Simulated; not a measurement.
# Br4Be2, a composed functional: a self-consistent calculation at fixed positions

Program: an electronic-structure code (development build), plane waves with its own PAW datasets. The cell is a known structure type with other elements put in, at an estimated volume. It was generated, and needn't be a real material.

## Input

Lengths are in Å, energies in eV and positions fractional. Keys for the starting density, mixing and convergence are left out.

```yaml
crystal:
  lattice:
    - [0.0, 0.0, 5.44566]
    - [5.436637, 0.0, 0.0]
    - [2.718319, 5.105476, -2.72283]
  atoms:
    - { symbol: Br, position: [0.11811, 0.1032, 0.23622] }
    - { symbol: Br, position: [0.88189, 0.8968, 0.76378] }
    - { symbol: Br, position: [0.38189, 0.33942, 0.76378] }
    - { symbol: Br, position: [0.61811, 0.66058, 0.23622] }
    - { symbol: Be, position: [0.25, 0.0, 0.0] }
    - { symbol: Be, position: [0.75, 0.0, 0.0] }
kpoints:
  mp_grid: { grid: [4, 4, 4], shift: [0.0, 0.0, 0.0] }
magnetization:
  spin_polarized: false
scf:
  occupations: { method: cold, width: 0.0535 }
  lower_state_search: "off"
hamiltonian:
  pseudopotentials: { kind: paw }
  xc: { exchange: { rpbe: 0.19, pbe: 0.81 }, correlation: vwn5 }
basis:
  ecutwfc: 420
```

## Result

- Free energy: -11496.4647 eV per cell, -1916.0775 eV per atom (its zero depends on the PAW datasets)
- Energy extrapolated to zero smearing: -11496.4647 eV per cell
- Valence electrons: 32
- k-points at the start of the run: 18
- Spin: not polarised

Electrons near each atom are the smooth valence density's integral over a sphere (radii in Å: Br 1.40, Be 1.31). The spheres may overlap, only waves up to 11 Å⁻¹ are summed, and the values aren't ionic charges.

| Atom | Electrons |
|---|---|
| Br 1 | 6.22 |
| Br 2 | 6.22 |
| Br 3 | 6.22 |
| Br 4 | 6.22 |
| Be 5 | 2.25 |
| Be 6 | 2.25 |

Long-wave Fourier components of the smooth valence density, as its integral over the cell times exp(-iG·r), in electrons:

| h k l | d, Å | Re | Im |
|---|---|---|---|
| 0 0 1 | 5.106 | 4.24 | 0.00 |
| 0 1 0 | 4.799 | 4.85 | 0.00 |
| 0 1 1 | 4.799 | 4.85 | 0.00 |
| 1 1 1 | 3.073 | -11.8 | 0.00 |
| 1 1 -1 | 3.073 | 11.8 | 0.00 |
| 1 -1 0 | 3.073 | 11.8 | 0.00 |
| 1 -1 -2 | 3.073 | -11.8 | 0.00 |
| 0 1 2 | 2.885 | -0.43 | 0.00 |
| 0 1 -1 | 2.885 | -0.43 | 0.00 |
| 2 0 -1 | 2.723 | 8.85 | 0.00 |
| 0 2 1 | 2.718 | -7.86 | 0.00 |
| 0 0 2 | 2.553 | -7.19 | 0.00 |
| 2 0 0 | 2.402 | 0.18 | 0.00 |
| 2 0 -2 | 2.402 | 0.18 | 0.00 |

This state isn't known to be the ground state.
